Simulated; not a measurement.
# SnTiNi, PBE: a self-consistent calculation at fixed positions

Program: an electronic-structure code (development build), plane waves with its own PAW datasets. The cell is a known structure type with other elements put in, then strained and with its atoms displaced. It was generated, and needn't be a real material.

## Input

Lengths are in Å, energies in eV and positions fractional. Keys for the starting density, mixing and convergence are left out.

```yaml
crystal:
  lattice:
    - [-0.010727, 3.018411, 3.272111]
    - [3.031516, 0.028208, 3.233175]
    - [2.974987, 2.922946, 0.084738]
  atoms:
    - { symbol: Sn, position: [0.491591, 0.401587, 0.562716] }
    - { symbol: Ti, position: [0.10656, 0.928987, 0.980043] }
    - { symbol: Ni, position: [0.264896, 0.252244, 0.292673] }
kpoints:
  mp_grid: { grid: [5, 5, 5], shift: [0.0, 0.0, 0.0] }
magnetization:
  spin_polarized: false
scf:
  occupations: { method: fermi_dirac }
  lower_state_search: "off"
hamiltonian:
  pseudopotentials: { kind: paw }
  xc: pbe
basis:
  ecutwfc: 420
```

## Result

- Free energy: -14363.9876 eV per cell, -4787.9959 eV per atom (its zero depends on the PAW datasets)
- Energy extrapolated to zero smearing: -14363.9764 eV per cell
- Valence electrons: 44
- k-points at the start of the run: 63
- Spin: not polarised

Electrons near each atom are the smooth valence density's integral over a sphere (radii in Å: Sn 1.40, Ti 1.40, Ni 1.38). The spheres may overlap, only waves up to 11 Å⁻¹ are summed, and the values aren't ionic charges.

| Atom | Electrons |
|---|---|
| Sn 1 | 12.53 |
| Ti 2 | 10.83 |
| Ni 3 | 18.00 |

Long-wave Fourier components of the smooth valence density, as the integral over the cell of the density times exp(-iG·r), in electrons:

| h k l | d, Å | Re | Im |
|---|---|---|---|
| 1 0 0 | 3.582 | -4.28 | -20.3 |
| 1 1 1 | 3.559 | 4.60 | 10.3 |
| 0 1 0 | 3.522 | -0.47 | -16.5 |
| 0 0 1 | 3.434 | -4.34 | -9.43 |
| 1 1 0 | 3.208 | 0.20 | 5.17 |
| 0 1 1 | 3.008 | 0.94 | 9.58 |
| 1 0 1 | 2.954 | 1.03 | -1.60 |
| 2 1 1 | 2.218 | 19.7 | -7.06 |
| 1 2 1 | 2.211 | 19.2 | 2.13 |
| 1 0 -1 | 2.178 | 20.0 | 0.62 |
| 1 -1 0 | 2.132 | 18.0 | -8.62 |
| 0 1 -1 | 2.131 | 18.4 | 9.15 |
| 1 1 2 | 2.084 | 19.0 | -6.97 |
| 2 2 1 | 1.934 | -3.19 | -14.4 |

This state isn't known to be the ground state. Spin polarisation was switched off, and a magnetic state may lie much lower.
